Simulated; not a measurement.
# Tl2Ag2K4, a composed functional: a self-consistent calculation at fixed positions

Program: an electronic-structure code (development build), plane waves with its own PAW datasets. The cell is a known structure type with other elements put in, at an estimated volume. It was generated, and needn't be a real material.

## Input

Lengths are in Å, energies in eV and positions fractional. Keys for the starting density, mixing and convergence are left out.

```yaml
crystal:
  lattice:
    - [5.194947, 4.122505, 0.0]
    - [5.194947, -4.122505, 0.0]
    - [0.0, 0.0, -6.228033]
  atoms:
    - { symbol: Tl, position: [0.2302, 0.7698, 0.75] }
    - { symbol: Tl, position: [0.7698, 0.2302, 0.25] }
    - { symbol: Ag, position: [0.496, 0.496, 0.0] }
    - { symbol: Ag, position: [0.504, 0.504, 0.5] }
    - { symbol: K, position: [0.678, 0.976, 0.737] }
    - { symbol: K, position: [0.322, 0.024, 0.237] }
    - { symbol: K, position: [0.976, 0.678, 0.263] }
    - { symbol: K, position: [0.024, 0.322, 0.763] }
kpoints:
  mp_grid: { grid: [2, 2, 2], shift: [0, 0, 0] }
magnetization:
  spin_polarized: false
scf:
  occupations: { method: fermi_dirac, width: 0.0107 }
hamiltonian:
  pseudopotentials: { kind: paw }
  xc: { exchange: pbe, correlation: pbe, exx: { coeff: 0.41 } }
basis:
  ecutwfc: 420
```

## Result

The hybrid ran on the mesh above. Its free energy and density were then corrected to a 3×3×3 mesh, by adding the change that a PBE run showed between the two meshes.

- Free energy: -44237.3118 eV per cell, -5529.6640 eV per atom (its zero depends on the PAW datasets)
- Valence electrons: 100
- k-points at the start of the run: 6
- Spin: not polarised

Electrons near each atom are the smooth valence density's integral over a sphere (radii in Å: Tl 1.40, Ag 1.40, K 1.40). The spheres may overlap, only waves up to 11 Å⁻¹ are summed, and the values aren't ionic charges.

| Atom | Electrons |
|---|---|
| Tl 1 | 11.36 |
| Tl 2 | 11.36 |
| Ag 3 | 18.08 |
| Ag 4 | 18.08 |
| K 5 | 7.85 |
| K 6 | 7.85 |
| K 7 | 7.85 |
| K 8 | 7.85 |

Long-wave Fourier components of the smooth valence density, as its integral over the cell times exp(-iG·r), in electrons:

| h k l | d, Å | Re | Im |
|---|---|---|---|
| 0 1 0 | 6.458 | -23.4 | 0.00 |
| 1 0 0 | 6.458 | -23.4 | 0.00 |
| 1 1 0 | 5.195 | 37.8 | 0.00 |
| 0 1 1 | 4.483 | -9.18 | -1.91 |
| 0 1 -1 | 4.483 | 9.18 | -1.91 |
| 1 0 1 | 4.483 | 9.18 | -1.91 |
| 1 0 -1 | 4.483 | -9.18 | -1.91 |
| 1 -1 0 | 4.122 | 5.37 | 0.00 |
| 1 1 1 | 3.989 | 0.00 | -0.13 |
| 1 1 -1 | 3.989 | 0.00 | -0.13 |
| 1 -1 1 | 3.438 | -17.4 | 0.00 |
| 1 -1 -1 | 3.438 | 17.4 | 0.00 |
| 0 2 0 | 3.229 | 15.9 | 0.00 |
| 2 0 0 | 3.229 | 15.9 | 0.00 |

This state isn't known to be the ground state.
